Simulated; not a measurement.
# Ca2Al4, PBE: a self-consistent calculation at fixed positions

Program: an electronic-structure code (development build), plane waves with its own PAW datasets. The cell is strained, with displaced atoms. It was generated, and needn't be a real material.

## Input

Lengths are in Å, energies in eV and positions fractional. Keys for the starting density, mixing and convergence are left out.

```yaml
crystal:
  lattice:
    - [-0.036522, 4.044028, 4.011531]
    - [4.005796, -0.058451, 4.03346]
    - [3.988518, 4.048679, -0.041173]
  atoms:
    - { symbol: Ca, position: [0.122717, 0.119126, 0.123027] }
    - { symbol: Ca, position: [0.878348, 0.874749, 0.870123] }
    - { symbol: Al, position: [0.502842, 0.498921, 0.495172] }
    - { symbol: Al, position: [0.989663, 0.507731, 0.505658] }
    - { symbol: Al, position: [0.49623, 0.501673, 0.009742] }
    - { symbol: Al, position: [0.49698, 0.002076, 0.503752] }
kpoints:
  mp_grid: { grid: [4, 4, 4], shift: [0.5, 0.5, 0.5] }
magnetization:
  spin_polarized: false
scf:
  occupations: { method: methfessel_paxton, width: 0.2044 }
  lower_state_search: "off"
hamiltonian:
  pseudopotentials: { kind: paw }
  xc: pbe
basis:
  ecutwfc: 420
```

## Result

- Free energy: -5785.7005 eV per cell, -964.2834 eV per atom (its zero depends on the PAW datasets)
- Energy extrapolated to zero smearing: -5785.7034 eV per cell
- Valence electrons: 32
- k-points at the start of the run: 32
- Spin: not polarised

Electrons near each atom are the smooth valence density's integral over a sphere (radii in Å: Ca 1.40, Al 1.40). The spheres may overlap, only waves up to 11 Å⁻¹ are summed, and the values aren't ionic charges.

| Atom | Electrons |
|---|---|
| Ca 1 | 8.48 |
| Ca 2 | 8.48 |
| Al 3 | 1.99 |
| Al 4 | 2.01 |
| Al 5 | 2.01 |
| Al 6 | 2.01 |

Long-wave Fourier components of the smooth valence density, as the integral over the cell of the density times exp(-iG·r), in electrons:

| h k l | d, Å | Re | Im |
|---|---|---|---|
| 0 1 0 | 4.707 | 7.68 | 0.28 |
| 0 0 1 | 4.681 | 7.39 | 0.18 |
| 1 0 0 | 4.674 | 7.68 | 0.03 |
| 1 1 1 | 4.618 | -7.10 | -0.56 |
| 1 0 1 | 4.075 | 0.09 | 0.02 |
| 1 1 0 | 4.043 | 0.46 | -0.02 |
| 0 1 1 | 4.015 | 0.08 | 0.09 |
| 0 1 -1 | 2.893 | 10.8 | -0.07 |
| 1 -1 0 | 2.879 | 10.7 | -0.31 |
| 1 0 -1 | 2.856 | 10.7 | -0.35 |
| 2 1 1 | 2.848 | -10.6 | -0.33 |
| 1 2 1 | 2.842 | -10.6 | -0.55 |
| 1 1 2 | 2.841 | -10.6 | -0.61 |
| 1 -1 1 | 2.471 | 6.73 | -0.01 |

This state isn't known to be the ground state.
